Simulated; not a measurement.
# O4C4H2Li2, a composed functional: a self-consistent calculation at fixed positions

Program: an electronic-structure code (development build), plane waves with its own PAW datasets. The cell is strained, with displaced atoms. It was generated, and needn't be a real material.

## Input

Lengths are in Å, energies in eV and positions fractional. Keys for the starting density, mixing and convergence are left out.

```yaml
crystal:
  lattice:
    - [3.265544, 0.065334, 0.10488]
    - [1.040874, 4.770548, 0.015366]
    - [0.691911, 1.613078, 6.941932]
  atoms:
    - { symbol: O, position: [0.918291, 0.818982, 0.705605] }
    - { symbol: O, position: [0.111801, 0.173254, 0.281286] }
    - { symbol: O, position: [0.583546, 0.279561, 0.654737] }
    - { symbol: O, position: [0.436717, 0.74542, 0.345039] }
    - { symbol: C, position: [0.797406, 0.076023, 0.756834] }
    - { symbol: C, position: [0.201847, 0.934084, 0.243975] }
    - { symbol: C, position: [0.889518, 0.110841, 0.925236] }
    - { symbol: C, position: [0.051667, 0.929429, 0.051892] }
    - { symbol: H, position: [0.857796, 0.325911, 0.940124] }
    - { symbol: H, position: [0.092845, 0.706384, 0.052969] }
    - { symbol: Li, position: [0.420031, 0.709575, 0.615846] }
    - { symbol: Li, position: [0.547274, 0.351733, 0.38172] }
kpoints:
  mp_grid: { grid: [6, 4, 3], shift: [0.0, 0.0, 0.5] }
magnetization:
  spin_polarized: false
scf:
  occupations: { method: cold, width: 0.0276 }
  lower_state_search: "off"
hamiltonian:
  pseudopotentials: { kind: paw }
  xc: { exchange: r2scan, correlation: pbe }
basis:
  ecutwfc: 500
```

## Result

- Free energy: -3724.3591 eV per cell, -310.3633 eV per atom (its zero depends on the PAW datasets)
- Energy extrapolated to zero smearing: -3724.3591 eV per cell
- Valence electrons: 48
- k-points at the start of the run: 38
- Spin: not polarised

Electrons near each atom are the smooth valence density's integral over a sphere (radii in Å: O 0.95, C 1.06, H 0.66, Li 1.40). The spheres may overlap, only waves up to 11 Å⁻¹ are summed, and the values aren't ionic charges.

| Atom | Electrons |
|---|---|
| O 1 | 5.95 |
| O 2 | 6.11 |
| O 3 | 6.11 |
| O 4 | 6.15 |
| C 5 | 5.79 |
| C 6 | 6.02 |
| C 7 | 5.34 |
| C 8 | 5.01 |
| H 9 | 0.91 |
| H 10 | 0.92 |
| Li 11 | 4.19 |
| Li 12 | 3.70 |

Long-wave Fourier components of the smooth valence density, as its integral over the cell times exp(-iG·r), in electrons:

| h k l | d, Å | Re | Im |
|---|---|---|---|
| 0 0 1 | 6.922 | -4.44 | 0.41 |
| 0 1 0 | 4.631 | 11.7 | -0.17 |
| 0 1 1 | 4.315 | 6.31 | -1.61 |
| 0 1 -1 | 3.508 | 4.07 | -0.75 |
| 0 0 2 | 3.461 | -11.7 | -0.07 |
| 1 0 0 | 3.168 | 2.43 | 0.42 |
| 0 1 2 | 3.123 | -3.02 | 0.27 |
| 1 0 1 | 2.972 | -2.32 | 1.55 |
| 1 1 1 | 2.916 | -15.1 | 2.30 |
| 1 1 0 | 2.913 | 14.1 | -0.61 |
| 1 0 -1 | 2.797 | 21.5 | -0.11 |
| 0 1 -2 | 2.518 | -5.06 | 0.41 |
| 1 1 2 | 2.507 | 8.56 | 0.41 |
| 1 1 -1 | 2.502 | 13.6 | -1.11 |

This state isn't known to be the ground state.
